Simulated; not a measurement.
# Se2Tl3NaO6, PBE: a self-consistent calculation at fixed positions

Program: an electronic-structure code (development build), plane waves with its own PAW datasets. The cell is a known structure type with other elements put in, then strained and with its atoms displaced. It was generated, and needn't be a real material.

## Input

Lengths are in Å, energies in eV and positions fractional. Keys for the starting density, mixing and convergence are left out.

```yaml
crystal:
  lattice:
    - [3.079109, 5.342382, -0.100987]
    - [-2.895161, 5.23618, 0.086871]
    - [-0.236866, -0.010276, 7.468902]
  atoms:
    - { symbol: Se, position: [0.341399, 0.330231, 0.193698] }
    - { symbol: Se, position: [0.662758, 0.654494, 0.790994] }
    - { symbol: Tl, position: [0.34591, 0.331818, 0.61054] }
    - { symbol: Tl, position: [0.663128, 0.694703, 0.382265] }
    - { symbol: Na, position: [0.992945, 0.993965, 0.502085] }
    - { symbol: O, position: [0.190744, 0.192507, 0.282181] }
    - { symbol: O, position: [0.60591, 0.204577, 0.29866] }
    - { symbol: O, position: [0.199508, 0.603196, 0.286952] }
    - { symbol: O, position: [0.3923, 0.805188, 0.72761] }
    - { symbol: O, position: [0.809685, 0.796316, 0.707107] }
    - { symbol: O, position: [0.819102, 0.387355, 0.708732] }
    - { symbol: Tl, position: [0.008325, 0.006157, 0.0047] }
kpoints:
  mp_grid: { grid: [4, 4, 3], shift: [0.5, 0.0, 0.5] }
magnetization:
  spin_polarized: false
scf:
  occupations: { method: methfessel_paxton, width: 0.1819 }
  lower_state_search: "off"
hamiltonian:
  pseudopotentials: { kind: paw }
  xc: pbe
basis:
  ecutwfc: 420
```

## Result

- Free energy: -50154.9963 eV per cell, -4179.5830 eV per atom (its zero depends on the PAW datasets)
- Energy extrapolated to zero smearing: -50154.9963 eV per cell
- Valence electrons: 116
- k-points at the start of the run: 24
- Spin: not polarised

Electrons near each atom are the smooth valence density's integral over a sphere (radii in Å: Se 1.40, Tl 1.40, Na 1.40, O 0.95). The spheres may overlap, only waves up to 11 Å⁻¹ are summed, and the values aren't ionic charges.

| Atom | Electrons |
|---|---|
| Se 1 | 17.99 |
| Se 2 | 18.82 |
| Tl 3 | 11.16 |
| Tl 4 | 11.17 |
| Na 5 | 8.19 |
| O 6 | 5.77 |
| O 7 | 5.91 |
| O 8 | 5.87 |
| O 9 | 6.07 |
| O 10 | 5.79 |
| O 11 | 5.96 |
| Tl 12 | 11.11 |

Long-wave Fourier components of the smooth valence density, as its integral over the cell times exp(-iG·r), in electrons:

| h k l | d, Å | Re | Im |
|---|---|---|---|
| 0 0 1 | 7.458 | -13.4 | -0.10 |
| 1 1 0 | 5.287 | -6.29 | 0.04 |
| 1 0 0 | 5.273 | -8.05 | 0.10 |
| 0 1 0 | 5.117 | -6.33 | -0.28 |
| 1 0 -1 | 4.425 | 28.5 | -2.85 |
| 0 1 1 | 4.329 | -18.6 | -3.34 |
| 1 1 -1 | 4.315 | -18.2 | -3.48 |
| 1 1 1 | 4.311 | 30.2 | -1.35 |
| 1 0 1 | 4.196 | -17.9 | -2.37 |
| 0 1 -1 | 4.118 | 26.2 | 0.52 |
| 0 0 2 | 3.729 | -28.5 | -1.77 |
| 1 0 -2 | 3.129 | 39.8 | 0.20 |
| 0 1 2 | 3.094 | 4.61 | -0.23 |
| 2 1 0 | 3.082 | 42.6 | -2.59 |

This state isn't known to be the ground state.
